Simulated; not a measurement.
# Rb2O2, r2SCAN: a self-consistent calculation at fixed positions

Program: an electronic-structure code (development build), plane waves with its own PAW datasets. The cell is a known structure type with other elements put in, at an estimated volume. It was generated, and needn't be a real material.

## Input

Lengths are in Å, energies in eV and positions fractional. Keys for the starting density, mixing and convergence are left out.

```yaml
crystal:
  lattice:
    - [4.006143, 0.0, 0.0]
    - [-2.003072, 3.469423, 0.0]
    - [0.0, 0.0, 6.498337]
  atoms:
    - { symbol: Rb, position: [0.33333, 0.66667, 0.0] }
    - { symbol: Rb, position: [0.66666, 0.33333, 0.5] }
    - { symbol: O, position: [0.33333, 0.66667, 0.3783] }
    - { symbol: O, position: [0.66666, 0.33333, 0.8783] }
kpoints:
  mp_grid: { grid: [5, 5, 3], shift: [0.0, 0.0, 0.0] }
magnetization:
  spin_polarized: false
scf:
  occupations: { method: methfessel_paxton, width: 0.09 }
  lower_state_search: "off"
hamiltonian:
  pseudopotentials: { kind: paw }
  xc: r2scan
basis:
  ecutwfc: 500
```

## Result

- Free energy: -7688.2424 eV per cell, -1922.0606 eV per atom (its zero depends on the PAW datasets)
- Energy extrapolated to zero smearing: -7688.2409 eV per cell
- Valence electrons: 30
- k-points at the start of the run: 10
- Spin: not polarised

Electrons near each atom are the smooth valence density's integral over a sphere (radii in Å: Rb 1.40, O 0.95). The spheres may overlap, only waves up to 11 Å⁻¹ are summed, and the values aren't ionic charges.

| Atom | Electrons |
|---|---|
| Rb 1 | 7.60 |
| Rb 2 | 7.60 |
| O 3 | 5.46 |
| O 4 | 5.46 |

Long-wave Fourier components of the smooth valence density, as the integral over the cell of the density times exp(-iG·r), in electrons:

| h k l | d, Å | Re | Im |
|---|---|---|---|
| 1 0 0 | 3.469 | -9.91 | 0.00 |
| 0 1 0 | 3.469 | -9.91 | 0.00 |
| 1 -1 0 | 3.469 | -9.91 | 0.00 |
| 0 0 2 | 3.249 | 9.64 | 9.50 |
| 0 1 1 | 3.061 | 5.49 | 1.75 |
| 0 1 -1 | 3.061 | -5.49 | 1.75 |
| 1 0 1 | 3.061 | -5.49 | -1.75 |
| 1 0 -1 | 3.061 | 5.49 | -1.75 |
| 1 -1 1 | 3.061 | 5.49 | 1.75 |
| 1 -1 -1 | 3.061 | -5.49 | 1.75 |
| 1 0 2 | 2.372 | -2.99 | -3.63 |
| 1 0 -2 | 2.372 | -2.99 | 3.63 |
| 0 1 2 | 2.372 | -2.99 | -3.63 |
| 0 1 -2 | 2.372 | -2.99 | 3.63 |

This state isn't known to be the ground state.
